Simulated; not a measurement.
# Ba3As3Na3, PBE: a self-consistent calculation at fixed positions

Program: an electronic-structure code (development build), plane waves with its own PAW datasets. The cell is a known structure type with other elements put in, then strained and with its atoms displaced. It was generated, and needn't be a real material.

## Input

Lengths are in Å, energies in eV and positions fractional. Keys for the starting density, mixing and convergence are left out.

```yaml
crystal:
  lattice:
    - [3.97241, 6.951754, -0.064351]
    - [-4.292367, 7.136482, 0.045305]
    - [-0.064578, -0.006476, 4.99891]
  atoms:
    - { symbol: Ba, position: [0.562396, 0.432023, 0.500648] }
    - { symbol: Ba, position: [0.4261, 0.994639, 0.493658] }
    - { symbol: Ba, position: [0.986289, 0.593872, 0.483482] }
    - { symbol: As, position: [0.345567, 0.328652, 0.024093] }
    - { symbol: As, position: [0.665332, 0.666146, 0.995359] }
    - { symbol: Na, position: [0.236587, 0.767377, 0.018628] }
    - { symbol: Na, position: [0.762455, 0.005755, 0.018755] }
    - { symbol: Na, position: [0.002645, 0.245661, 0.003462] }
    - { symbol: As, position: [0.01725, 0.998799, 0.510829] }
kpoints:
  mp_grid: { grid: [3, 3, 4], shift: [0.5, 0.5, 0.0] }
magnetization:
  spin_polarized: false
scf:
  occupations: { method: gaussian, width: 0.0292 }
  lower_state_search: "off"
hamiltonian:
  pseudopotentials: { kind: paw }
  xc: pbe
basis:
  ecutwfc: 420
```

## Result

- Free energy: -36883.9385 eV per cell, -4098.2154 eV per atom (its zero depends on the PAW datasets)
- Energy extrapolated to zero smearing: -36883.9385 eV per cell
- Valence electrons: 102
- k-points at the start of the run: 19
- Spin: not polarised

Electrons near each atom are the smooth valence density's integral over a sphere (radii in Å: Ba 1.40, As 1.40, Na 1.40). The spheres may overlap, only waves up to 11 Å⁻¹ are summed, and the values aren't ionic charges.

| Atom | Electrons |
|---|---|
| Ba 1 | 7.35 |
| Ba 2 | 7.36 |
| Ba 3 | 7.35 |
| As 4 | 13.95 |
| As 5 | 13.97 |
| Na 6 | 8.29 |
| Na 7 | 8.28 |
| Na 8 | 8.27 |
| As 9 | 13.92 |

Long-wave Fourier components of the smooth valence density, as the integral over the cell of the density times exp(-iG·r), in electrons:

| h k l | d, Å | Re | Im |
|---|---|---|---|
| 0 1 0 | 7.266 | 3.85 | 0.93 |
| 1 1 0 | 7.039 | 4.01 | -1.12 |
| 1 0 0 | 6.986 | 2.04 | -0.99 |
| 0 0 1 | 4.998 | 17.1 | -3.60 |
| 1 2 0 | 4.161 | 24.2 | 3.30 |
| 0 1 1 | 4.159 | -12.6 | -0.68 |
| 1 -1 0 | 4.128 | 24.3 | 1.23 |
| 1 0 -1 | 4.112 | -10.1 | 0.66 |
| 1 1 -1 | 4.082 | -14.0 | -0.39 |
| 0 1 -1 | 4.077 | -10.6 | -2.20 |
| 1 1 1 | 4.068 | -8.25 | 2.02 |
| 1 0 1 | 4.019 | -13.5 | 2.61 |
| 2 1 0 | 4.003 | 22.1 | -8.83 |
| 0 2 0 | 3.633 | 1.92 | -0.04 |

This state isn't known to be the ground state.
